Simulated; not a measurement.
# PrMn2Si2, r2SCAN: a self-consistent calculation at fixed positions

Program: an electronic-structure code (development build), plane waves with its own PAW datasets. The cell matches entry 1008545 of the Crystallography Open Database, at 0.978 times its volume per atom.

## Input

Lengths are in Å, energies in eV and positions fractional. Keys for the starting density, mixing and convergence are left out.

```yaml
crystal:
  lattice:
    - [0.0, 3.989188, 0.0]
    - [3.989188, 0.0, 0.0]
    - [1.994594, 1.994594, -5.236368]
  atoms:
    - { symbol: Pr, position: [0.0, 0.0, 0.0] }
    - { symbol: Mn, position: [0.75, 0.25, 0.5] }
    - { symbol: Mn, position: [0.25, 0.75, 0.5] }
    - { symbol: Si, position: [0.3807, 0.3807, 0.2386] }
    - { symbol: Si, position: [0.6193, 0.6193, 0.7614] }
kpoints:
  mp_grid: { grid: [5, 5, 4], shift: [0.5, 0.5, 0.5] }
magnetization:
  spin_polarized: false
scf:
  occupations: { method: fermi_dirac }
  lower_state_search: standard
hamiltonian:
  pseudopotentials: { kind: paw }
  xc: r2scan
basis:
  ecutwfc: 500
```

## Result

- Free energy: -16034.8955 eV per cell, -3206.9791 eV per atom (its zero depends on the PAW datasets)
- Energy extrapolated to zero smearing: -16034.6593 eV per cell
- Valence electrons: 51
- k-points at the start of the run: 30
- Spin: not polarised

Electrons near each atom are the smooth valence density's integral over a sphere (radii in Å: Pr 1.40, Mn 1.40, Si 1.40). The spheres may overlap, only waves up to 11 Å⁻¹ are summed, and the values aren't ionic charges.

| Atom | Electrons |
|---|---|
| Pr 1 | 10.41 |
| Mn 2 | 14.70 |
| Mn 3 | 14.70 |
| Si 4 | 3.70 |
| Si 5 | 3.70 |

Long-wave Fourier components of the smooth valence density, as its integral over the cell times exp(-iG·r), in electrons:

| h k l | d, Å | Re | Im |
|---|---|---|---|
| 0 0 1 | 5.236 | -16.5 | 0.00 |
| 0 1 0 | 3.728 | 4.67 | 0.00 |
| 0 1 1 | 3.728 | 4.67 | 0.00 |
| 1 0 0 | 3.728 | 4.67 | 0.00 |
| 1 0 1 | 3.728 | 4.67 | 0.00 |
| 1 1 1 | 2.821 | -13.2 | 0.00 |
| 1 -1 0 | 2.821 | -13.2 | 0.00 |
| 0 1 -1 | 2.627 | 5.33 | 0.00 |
| 1 0 -1 | 2.627 | 5.33 | 0.00 |
| 0 1 2 | 2.627 | 5.33 | 0.00 |
| 1 0 2 | 2.627 | 5.33 | 0.00 |
| 0 0 2 | 2.618 | 21.9 | 0.00 |
| 1 1 0 | 2.483 | 22.2 | 0.00 |
| 1 1 2 | 2.483 | 22.2 | 0.00 |

This state isn't known to be the ground state.
